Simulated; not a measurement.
# Ru4Tm2, r2SCAN: a self-consistent calculation at fixed positions

Program: an electronic-structure code (development build), plane waves with its own PAW datasets. The cell is a known structure type with other elements put in, then strained and with its atoms displaced. It was generated, and needn't be a real material.

## Input

Lengths are in Å, energies in eV and positions fractional. Keys for the starting density, mixing and convergence are left out.

```yaml
crystal:
  lattice:
    - [0.034346, 3.743776, 3.708042]
    - [3.742453, 0.028902, 3.713485]
    - [3.779994, 3.786761, -0.008639]
  atoms:
    - { symbol: Ru, position: [0.668888, 0.667577, 0.574554] }
    - { symbol: Ru, position: [0.113296, 0.598556, 0.600271] }
    - { symbol: Ru, position: [0.647287, 0.686012, 0.093372] }
    - { symbol: Ru, position: [0.587665, 0.176344, 0.672582] }
    - { symbol: Tm, position: [0.045741, 0.972496, 0.018419] }
    - { symbol: Tm, position: [0.246422, 0.29212, 0.236001] }
kpoints:
  mp_grid: { grid: [4, 4, 4], shift: [0.0, 0.0, 0.5] }
magnetization:
  spin_polarized: false
scf:
  occupations: { method: fermi_dirac }
  lower_state_search: standard
hamiltonian:
  pseudopotentials: { kind: paw }
  xc: r2scan
basis:
  ecutwfc: 500
```

## Result

- Free energy: -49406.7772 eV per cell, -8234.4629 eV per atom (its zero depends on the PAW datasets)
- Energy extrapolated to zero smearing: -49406.4346 eV per cell
- Valence electrons: 110
- k-points at the start of the run: 32
- Spin: not polarised

Electrons near each atom are the smooth valence density's integral over a sphere (radii in Å: Ru 1.40, Tm 1.40). The spheres may overlap, only waves up to 11 Å⁻¹ are summed, and the values aren't ionic charges.

| Atom | Electrons |
|---|---|
| Ru 1 | 15.51 |
| Ru 2 | 15.56 |
| Ru 3 | 15.36 |
| Ru 4 | 15.38 |
| Tm 5 | 21.08 |
| Tm 6 | 21.05 |

Long-wave Fourier components of the smooth valence density, as its integral over the cell times exp(-iG·r), in electrons:

| h k l | d, Å | Re | Im |
|---|---|---|---|
| 0 0 1 | 4.349 | 3.67 | -3.81 |
| 1 1 1 | 4.335 | 4.32 | -1.04 |
| 0 1 0 | 4.291 | -2.01 | 3.46 |
| 1 0 0 | 4.283 | 3.64 | -4.85 |
| 1 0 1 | 3.750 | -4.87 | -9.18 |
| 0 1 1 | 3.744 | 13.3 | 2.39 |
| 1 1 0 | 3.715 | -13.0 | 5.02 |
| 1 1 2 | 2.675 | 25.2 | -6.59 |
| 0 1 -1 | 2.644 | 27.5 | -0.53 |
| 1 0 -1 | 2.638 | 26.6 | -0.34 |
| 1 2 1 | 2.636 | 27.4 | 1.79 |
| 2 1 1 | 2.634 | 27.8 | -13.9 |
| 1 -1 0 | 2.624 | 27.8 | -4.12 |
| 1 0 2 | 2.274 | 18.9 | 15.2 |

This state isn't known to be the ground state.
